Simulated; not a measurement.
# H3MgK, PBE: a self-consistent calculation at fixed positions

Program: an electronic-structure code (development build), plane waves with its own PAW datasets. The cell matches entry 1539294 of the Crystallography Open Database, at 0.998 times its volume per atom.

## Input

Lengths are in Å, energies in eV and positions fractional. Keys for the starting density, mixing and convergence are left out.

```yaml
crystal:
  lattice:
    - [4.021623, 0.0, 0.0]
    - [0.0, 4.021623, 0.0]
    - [0.0, 0.0, 4.021623]
  atoms:
    - { symbol: H, position: [0.0, 0.5, 0.5] }
    - { symbol: H, position: [0.5, 0.0, 0.5] }
    - { symbol: H, position: [0.5, 0.5, 0.0] }
    - { symbol: Mg, position: [0.5, 0.5, 0.5] }
    - { symbol: K, position: [0.0, 0.0, 0.0] }
kpoints:
  mp_grid: { grid: [5, 5, 5], shift: [0.0, 0.0, 0.0] }
magnetization:
  spin_polarized: false
scf:
  occupations: { method: fermi_dirac }
  lower_state_search: "off"
hamiltonian:
  pseudopotentials: { kind: paw }
  xc: pbe
basis:
  ecutwfc: 420
```

## Result

- Free energy: -3510.5036 eV per cell, -702.1007 eV per atom (its zero depends on the PAW datasets)
- Energy extrapolated to zero smearing: -3510.5036 eV per cell
- Valence electrons: 22
- k-points at the start of the run: 10
- Spin: not polarised

Electrons near each atom are the smooth valence density's integral over a sphere (radii in Å: H 0.66, Mg 1.40, K 1.40). The spheres may overlap, only waves up to 11 Å⁻¹ are summed, and the values aren't ionic charges.

| Atom | Electrons |
|---|---|
| H 1 | 0.66 |
| H 2 | 0.66 |
| H 3 | 0.66 |
| Mg 4 | 8.98 |
| K 5 | 7.85 |

Long-wave Fourier components of the smooth valence density, as its integral over the cell times exp(-iG·r), in electrons:

| h k l | d, Å | Re | Im |
|---|---|---|---|
| 0 0 1 | 4.022 | -2.58 | 0.00 |
| 0 1 0 | 4.022 | -2.58 | 0.00 |
| 1 0 0 | 4.022 | -2.58 | 0.00 |
| 0 1 1 | 2.844 | 10.9 | 0.00 |
| 0 1 -1 | 2.844 | 10.9 | 0.00 |
| 1 0 1 | 2.844 | 10.9 | 0.00 |
| 1 0 -1 | 2.844 | 10.9 | 0.00 |
| 1 1 0 | 2.844 | 10.9 | 0.00 |
| 1 -1 0 | 2.844 | 10.9 | 0.00 |
| 1 1 1 | 2.322 | -0.65 | 0.00 |
| 1 1 -1 | 2.322 | -0.65 | 0.00 |
| 1 -1 1 | 2.322 | -0.65 | 0.00 |
| 1 -1 -1 | 2.322 | -0.65 | 0.00 |
| 0 0 2 | 2.011 | 10.3 | 0.00 |

This state isn't known to be the ground state.
